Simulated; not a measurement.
# B2Mg4O8, a composed functional: a self-consistent calculation at fixed positions

Program: an electronic-structure code (development build), plane waves with its own PAW datasets. The cell is a known structure type with other elements put in, then strained and with its atoms displaced. It was generated, and needn't be a real material.

## Input

Lengths are in Å, energies in eV and positions fractional. Keys for the starting density, mixing and convergence are left out.

```yaml
crystal:
  lattice:
    - [-0.078862, 4.135352, 4.08916]
    - [3.999705, 0.107431, 3.902867]
    - [3.987463, 3.936817, 0.119674]
  atoms:
    - { symbol: B, position: [0.11915, 0.125277, 0.129723] }
    - { symbol: B, position: [0.876618, 0.879766, 0.877615] }
    - { symbol: Mg, position: [0.500573, 0.499969, 0.495033] }
    - { symbol: Mg, position: [0.997003, 0.498427, 0.503499] }
    - { symbol: Mg, position: [0.496574, 0.496673, 0.001395] }
    - { symbol: Mg, position: [0.498148, 0.000624, 0.500511] }
    - { symbol: O, position: [0.244882, 0.25022, 0.23709] }
    - { symbol: O, position: [0.226413, 0.754842, 0.762896] }
    - { symbol: O, position: [0.24359, 0.242873, 0.771034] }
    - { symbol: O, position: [0.756403, 0.237375, 0.74961] }
    - { symbol: O, position: [0.767454, 0.247123, 0.250241] }
    - { symbol: O, position: [0.749068, 0.752173, 0.760114] }
    - { symbol: O, position: [0.245061, 0.765977, 0.249799] }
    - { symbol: O, position: [0.754513, 0.757996, 0.227159] }
kpoints:
  mp_grid: { grid: [4, 4, 4], shift: [0.0, 0.5, 0.5] }
magnetization:
  spin_polarized: false
scf:
  occupations: { method: fermi_dirac }
  lower_state_search: "off"
hamiltonian:
  pseudopotentials: { kind: paw }
  xc: { exchange: r2scan, correlation: pbe }
basis:
  ecutwfc: 500
```

## Result

- Free energy: -12577.0960 eV per cell, -898.3640 eV per atom (its zero depends on the PAW datasets)
- Energy extrapolated to zero smearing: -12576.9343 eV per cell
- Valence electrons: 94
- k-points at the start of the run: 32
- Spin: not polarised

Electrons near each atom are the smooth valence density's integral over a sphere (radii in Å: B 1.15, Mg 1.40, O 0.95). The spheres may overlap, only waves up to 11 Å⁻¹ are summed, and the values aren't ionic charges.

| Atom | Electrons |
|---|---|
| B 1 | 3.24 |
| B 2 | 3.28 |
| Mg 3 | 10.05 |
| Mg 4 | 10.00 |
| Mg 5 | 10.03 |
| Mg 6 | 9.92 |
| O 7 | 5.76 |
| O 8 | 5.73 |
| O 9 | 5.80 |
| O 10 | 5.82 |
| O 11 | 5.74 |
| O 12 | 5.73 |
| O 13 | 5.80 |
| O 14 | 5.83 |

Long-wave Fourier components of the smooth valence density, as its integral over the cell times exp(-iG·r), in electrons:

| h k l | d, Å | Re | Im |
|---|---|---|---|
| 1 0 0 | 4.778 | -11.6 | -0.01 |
| 1 1 1 | 4.656 | 11.1 | 0.22 |
| 0 1 0 | 4.486 | -12.0 | -0.35 |
| 0 0 1 | 4.468 | -11.2 | -0.18 |
| 0 1 1 | 4.032 | 0.18 | 0.54 |
| 1 0 1 | 3.973 | -0.06 | -0.16 |
| 1 1 0 | 3.927 | 0.03 | -0.15 |
| 2 1 1 | 2.907 | -2.04 | 0.18 |
| 1 -1 0 | 2.861 | 1.86 | -0.10 |
| 1 0 -1 | 2.835 | 1.91 | -1.06 |
| 1 1 2 | 2.800 | -1.85 | 1.87 |
| 1 2 1 | 2.792 | -1.70 | -0.06 |
| 0 1 -1 | 2.691 | 1.59 | 0.16 |
| 2 0 1 | 2.468 | -14.1 | -0.19 |

This state isn't known to be the ground state.
